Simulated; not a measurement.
# CoCl4Tl2, PBE with spin-orbit coupling: a self-consistent calculation at fixed positions

Program: an electronic-structure code (development build), plane waves with its own PAW datasets. The cell is a known structure type with other elements put in, at an estimated volume. It was generated, and needn't be a real material.

## Input

Lengths are in Å, energies in eV and positions fractional. Keys for the starting density, mixing and convergence are left out.

```yaml
crystal:
  lattice:
    - [7.052152, 0.0, 0.0]
    - [0.0, 7.052152, 0.0]
    - [0.0, 0.0, 4.215736]
  atoms:
    - { symbol: Co, position: [0.0, 0.0, 0.0], spin: 3, spin_axis: [0.53265, 0.13207, -0.83597] }
    - { symbol: Cl, position: [0.2278, 0.2278, 0.0] }
    - { symbol: Cl, position: [0.7722, 0.2278, 0.0] }
    - { symbol: Cl, position: [0.7722, 0.7722, 0.0] }
    - { symbol: Cl, position: [0.2278, 0.7722, 0.0] }
    - { symbol: Tl, position: [0.0, 0.5, 0.5] }
    - { symbol: Tl, position: [0.5, 0.0, 0.5] }
kpoints:
  mp_grid: { grid: [3, 3, 4], shift: [0.5, 0.5, 0.5] }
magnetization:
  noncollinear: true
  spin_orbit: true
scf:
  occupations: { method: fermi_dirac, width: 0.1122 }
hamiltonian:
  pseudopotentials: { kind: paw_fr }
  xc: pbe
basis:
  ecutwfc: 420
```

## Result

- Free energy: -32409.4754 eV per cell, -4629.9251 eV per atom (its zero depends on the PAW datasets)
- Energy extrapolated to zero smearing: -32409.4214 eV per cell
- Valence electrons: 71
- k-points at the start of the run: 18
- Spin: spinor wavefunctions
- Total spin moment of the cell: about (0.3, -0.1, -1.9) μB

Electrons near each atom are the smooth valence density's integral over a sphere (radii in Å: Co 1.39, Cl 1.28, Tl 1.40). The spheres may overlap, only waves up to 11 Å⁻¹ are summed, and the values aren't ionic charges. The spin moments are the program's own, under a smooth weight round each atom that overlaps its neighbours', so an atom can show some of a neighbour's spin and they needn't add up to the total.

| Atom | Electrons | Spin moment (x, y, z), μB |
|---|---|---|
| Co 1 | 16.48 | 0.23, -0.09, -1.62 |
| Cl 2 | 6.21 | 0.01, 0.00, -0.05 |
| Cl 3 | 6.21 | 0.01, 0.00, -0.04 |
| Cl 4 | 6.21 | 0.01, 0.00, -0.05 |
| Cl 5 | 6.21 | 0.01, 0.00, -0.04 |
| Tl 6 | 11.11 | 0.00, 0.00, 0.00 |
| Tl 7 | 11.11 | 0.00, 0.00, 0.00 |

Long-wave Fourier components of the smooth valence density, as the integral over the cell of the density times exp(-iG·r), in electrons:

| h k l | d, Å | Re | Im |
|---|---|---|---|
| 0 1 0 | 7.052 | 19.3 | 0.00 |
| 1 0 0 | 7.052 | 19.3 | 0.00 |
| 1 1 0 | 4.987 | -4.66 | 0.00 |
| 1 -1 0 | 4.987 | -4.71 | 0.00 |
| 0 0 1 | 4.216 | 16.0 | 0.00 |
| 0 1 1 | 3.619 | 16.0 | 0.00 |
| 0 1 -1 | 3.619 | 16.0 | 0.00 |
| 1 0 1 | 3.619 | 16.0 | 0.00 |
| 1 0 -1 | 3.619 | 16.0 | 0.00 |
| 0 2 0 | 3.526 | 13.0 | 0.00 |
| 2 0 0 | 3.526 | 13.0 | 0.00 |
| 1 1 1 | 3.219 | 28.0 | 0.00 |
| 1 1 -1 | 3.219 | 28.0 | 0.00 |
| 1 -1 1 | 3.219 | 28.0 | 0.00 |

This state isn't known to be the ground state.
